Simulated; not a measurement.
# Li2Ti4O8, PBE +U: a self-consistent calculation at fixed positions

Program: an electronic-structure code (development build), plane waves with its own PAW datasets. The cell is a known structure type with other elements put in, at an estimated volume. It was generated, and needn't be a real material.

## Input

Lengths are in Å, energies in eV and positions fractional. Keys for the starting density, mixing and convergence are left out.

```yaml
crystal:
  lattice:
    - [0.0, 4.22216687, 4.22216687]
    - [4.22216687, 0.0, 4.22216687]
    - [4.22216687, 4.22216687, 0.0]
  atoms:
    - { symbol: Li, position: [0.125, 0.125, 0.125] }
    - { symbol: Li, position: [0.875, 0.875, 0.875] }
    - { symbol: Ti, position: [0.5, 0.5, 0.5], spin: 1.0 }
    - { symbol: Ti, position: [0.0, 0.5, 0.5], spin: 1.0 }
    - { symbol: Ti, position: [0.5, 0.5, 0.0], spin: -1.0 }
    - { symbol: Ti, position: [0.5, 0.0, 0.5], spin: -1.0 }
    - { symbol: O, position: [0.2628, 0.2628, 0.2628] }
    - { symbol: O, position: [0.2884, 0.7372, 0.7372] }
    - { symbol: O, position: [0.2628, 0.2628, 0.7116] }
    - { symbol: O, position: [0.7372, 0.2884, 0.7372] }
    - { symbol: O, position: [0.7116, 0.2628, 0.2628] }
    - { symbol: O, position: [0.7372, 0.7372, 0.7372] }
    - { symbol: O, position: [0.2628, 0.7116, 0.2628] }
    - { symbol: O, position: [0.7372, 0.7372, 0.2884] }
kpoints:
  mp_grid: { grid: [4, 4, 4], shift: [0.0, 0.0, 0.0] }
magnetization:
  spin_polarized: true
scf:
  occupations: { method: gaussian, width: 0.1113 }
hamiltonian:
  pseudopotentials: { kind: paw }
  xc: pbe
  hubbard:
    projectors: all-electron-ortho-atomic
    sites: [{ species: Ti, l: d, u_eff: 4.14 }]
basis:
  ecutwfc: 420
```

## Result

- Free energy: -14954.0023 eV per cell, -1068.1430 eV per atom (its zero depends on the PAW datasets)
- Energy extrapolated to zero smearing: -14954.0023 eV per cell
- Valence electrons: 102
- k-points at the start of the run: 36 (the crystal's symmetry wasn't imposed)
- Spin: collinear
- Total spin moment of the cell: about 0.0 μB

Electrons near each atom are the smooth valence density's integral over a sphere (radii in Å: Li 1.40, Ti 1.40, O 0.95). The spheres may overlap, only waves up to 11 Å⁻¹ are summed, and the values aren't ionic charges. The spin moments are the program's own, from other spheres that don't overlap.

| Atom | Electrons | Spin moment, μB |
|---|---|---|
| Li 1 | 3.30 | 0.00 |
| Li 2 | 3.30 | 0.00 |
| Ti 3 | 11.77 | 0.63 |
| Ti 4 | 11.62 | 0.00 |
| Ti 5 | 11.77 | -0.63 |
| Ti 6 | 11.62 | 0.00 |
| O 7 | 5.78 | 0.00 |
| O 8 | 5.79 | 0.00 |
| O 9 | 5.78 | 0.00 |
| O 10 | 5.79 | 0.00 |
| O 11 | 5.79 | 0.00 |
| O 12 | 5.78 | 0.00 |
| O 13 | 5.79 | 0.00 |
| O 14 | 5.78 | 0.00 |

Long-wave Fourier components of the smooth valence density, as its integral over the cell times exp(-iG·r), in electrons:

| h k l | d, Å | Re | Im |
|---|---|---|---|
| 0 0 1 | 4.875 | -20.7 | 0.00 |
| 0 1 0 | 4.875 | -20.9 | 0.00 |
| 1 0 0 | 4.875 | -20.9 | 0.00 |
| 1 1 1 | 4.875 | 20.7 | 0.00 |
| 1 1 0 | 4.222 | 0.31 | 0.00 |
| 0 1 -1 | 2.986 | 4.75 | 0.00 |
| 1 0 -1 | 2.986 | 4.75 | 0.00 |
| 1 1 2 | 2.986 | -4.33 | 0.00 |
| 1 -1 0 | 2.986 | 4.81 | 0.00 |
| 1 2 1 | 2.986 | -4.75 | 0.00 |
| 2 1 1 | 2.986 | -4.75 | 0.00 |
| 0 1 2 | 2.546 | -13.8 | 0.00 |
| 0 2 1 | 2.546 | -13.4 | 0.00 |
| 1 0 2 | 2.546 | -13.8 | 0.00 |

This state isn't known to be the ground state.
